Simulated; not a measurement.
# O7Ti4Te, a composed functional: a self-consistent calculation at fixed positions

Program: an electronic-structure code (development build), plane waves with its own PAW datasets. The cell is a known structure type with other elements put in, at an estimated volume. It was generated, and needn't be a real material.

## Input

Lengths are in Å, energies in eV and positions fractional. Keys for the starting density, mixing and convergence are left out.

```yaml
crystal:
  lattice:
    - [0.0, 4.078101, 4.078101]
    - [4.078101, 0.0, 4.078101]
    - [4.078101, 4.078101, 0.0]
  atoms:
    - { symbol: O, position: [0.75, 0.75, 0.75] }
    - { symbol: O, position: [0.7468, 0.2532, 0.2532] }
    - { symbol: O, position: [0.7468, 0.2532, 0.7468] }
    - { symbol: O, position: [0.2532, 0.7468, 0.7468] }
    - { symbol: O, position: [0.2532, 0.7468, 0.2532] }
    - { symbol: O, position: [0.7468, 0.7468, 0.2532] }
    - { symbol: O, position: [0.2532, 0.2532, 0.7468] }
    - { symbol: Ti, position: [0.627, 0.627, 0.627] }
    - { symbol: Ti, position: [0.119, 0.627, 0.627] }
    - { symbol: Ti, position: [0.627, 0.627, 0.119] }
    - { symbol: Ti, position: [0.627, 0.119, 0.627] }
    - { symbol: Te, position: [0.0, 0.0, 0.0] }
kpoints:
  mp_grid: { grid: [4, 4, 4], shift: [0.0, 0.0, 0.0] }
magnetization:
  spin_polarized: false
scf:
  occupations: { method: fermi_dirac, width: 0.0242 }
  lower_state_search: "off"
hamiltonian:
  pseudopotentials: { kind: paw }
  xc:
    exchange: { pbe: { weight: 1.0, kappa: 1.103, mu: 0.1119 } }
    correlation: pbe
basis:
  ecutwfc: 420
```

## Result

- Free energy: -20660.0910 eV per cell, -1721.6743 eV per atom (its zero depends on the PAW datasets)
- Energy extrapolated to zero smearing: -20660.0844 eV per cell
- Valence electrons: 106
- k-points at the start of the run: 8
- Spin: not polarised

Electrons near each atom are the smooth valence density's integral over a sphere (radii in Å: O 0.95, Ti 1.40, Te 1.40). The spheres may overlap, only waves up to 11 Å⁻¹ are summed, and the values aren't ionic charges.

| Atom | Electrons |
|---|---|
| O 1 | 6.25 |
| O 2 | 5.93 |
| O 3 | 5.93 |
| O 4 | 5.93 |
| O 5 | 5.93 |
| O 6 | 5.93 |
| O 7 | 5.93 |
| Ti 8 | 13.60 |
| Ti 9 | 13.60 |
| Ti 10 | 13.60 |
| Ti 11 | 13.60 |
| Te 12 | 14.61 |

Long-wave Fourier components of the smooth valence density, as its integral over the cell times exp(-iG·r), in electrons:

| h k l | d, Å | Re | Im |
|---|---|---|---|
| 0 0 1 | 4.709 | -1.39 | 19.3 |
| 0 1 0 | 4.709 | -1.39 | 19.3 |
| 1 0 0 | 4.709 | -1.39 | 19.3 |
| 1 1 1 | 4.709 | -1.39 | -19.3 |
| 0 1 1 | 4.078 | 15.7 | 0.00 |
| 1 0 1 | 4.078 | 15.7 | 0.00 |
| 1 1 0 | 4.078 | 15.7 | 0.00 |
| 1 2 1 | 2.884 | 4.78 | 0.00 |
| 2 1 1 | 2.884 | 4.78 | 0.00 |
| 0 1 -1 | 2.884 | 4.78 | 0.00 |
| 1 0 -1 | 2.884 | 4.78 | 0.00 |
| 1 1 2 | 2.884 | 4.78 | 0.00 |
| 1 -1 0 | 2.884 | 4.78 | 0.00 |
| 0 1 2 | 2.459 | 16.6 | 4.76 |

This state isn't known to be the ground state.
